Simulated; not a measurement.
# OFH, PBE: a self-consistent calculation at fixed positions

Program: an electronic-structure code (development build), plane waves with its own PAW datasets. The system is an isolated atom, molecule or cluster in a periodic box.

## Input

Lengths are in Å, energies in eV and positions fractional. Keys for the starting density, mixing and convergence are left out.

```yaml
crystal:
  lattice:
    - [8.033432, 0.0, 0.0]
    - [0.0, 8.321551, 0.0]
    - [0.0, 0.0, 7.855838]
  atoms:
    - { symbol: O, position: [0.461882717, 0.482345628, 0.552016302] }
    - { symbol: F, position: [0.561919816, 0.577087587, 0.514973058] }
    - { symbol: H, position: [0.438080184, 0.422912413, 0.447983698] }
kpoints:
  mp_grid: { grid: [1, 1, 1], shift: [0.0, 0.0, 0.0] }
magnetization:
  spin_polarized: false
scf:
  occupations: { method: fermi_dirac, width: 0.0182 }
  lower_state_search: "off"
hamiltonian:
  pseudopotentials: { kind: paw }
  xc: pbe
basis:
  ecutwfc: 420
```

## Result

- Free energy: -1385.3848 eV per cell, -461.7949 eV per atom (its zero depends on the PAW datasets)
- Energy extrapolated to zero smearing: -1385.3848 eV per cell
- Valence electrons: 14
- k-points at the start of the run: 1
- Spin: not polarised

Electrons near each atom are the smooth valence density's integral over a sphere (radii in Å: O 0.95, F 0.96, H 0.66). The spheres may overlap, only waves up to 11 Å⁻¹ are summed, and the values aren't ionic charges.

| Atom | Electrons |
|---|---|
| O 1 | 6.53 |
| F 2 | 7.30 |
| H 3 | 1.05 |

Long-wave Fourier components of the smooth valence density, as its integral over the cell times exp(-iG·r), in electrons:

| h k l | d, Å | Re | Im |
|---|---|---|---|
| 0 1 0 | 8.322 | -12.5 | 2.17 |
| 1 0 0 | 8.033 | -12.6 | 0.88 |
| 0 0 1 | 7.856 | -12.9 | 2.35 |
| 1 1 0 | 5.780 | 9.84 | -2.50 |
| 1 -1 0 | 5.780 | 12.6 | 1.29 |
| 0 1 1 | 5.713 | 11.4 | -4.31 |
| 0 1 -1 | 5.713 | 11.7 | 0.05 |
| 1 0 1 | 5.617 | 11.8 | -3.09 |
| 1 0 -1 | 5.617 | 11.5 | 1.21 |
| 1 1 1 | 4.655 | -9.14 | 4.42 |
| 1 1 -1 | 4.655 | -9.00 | 0.66 |
| 1 -1 1 | 4.655 | -12.0 | 0.92 |
| 1 -1 -1 | 4.655 | -11.4 | -3.30 |
| 0 2 0 | 4.161 | 8.74 | -3.34 |

This state isn't known to be the ground state.
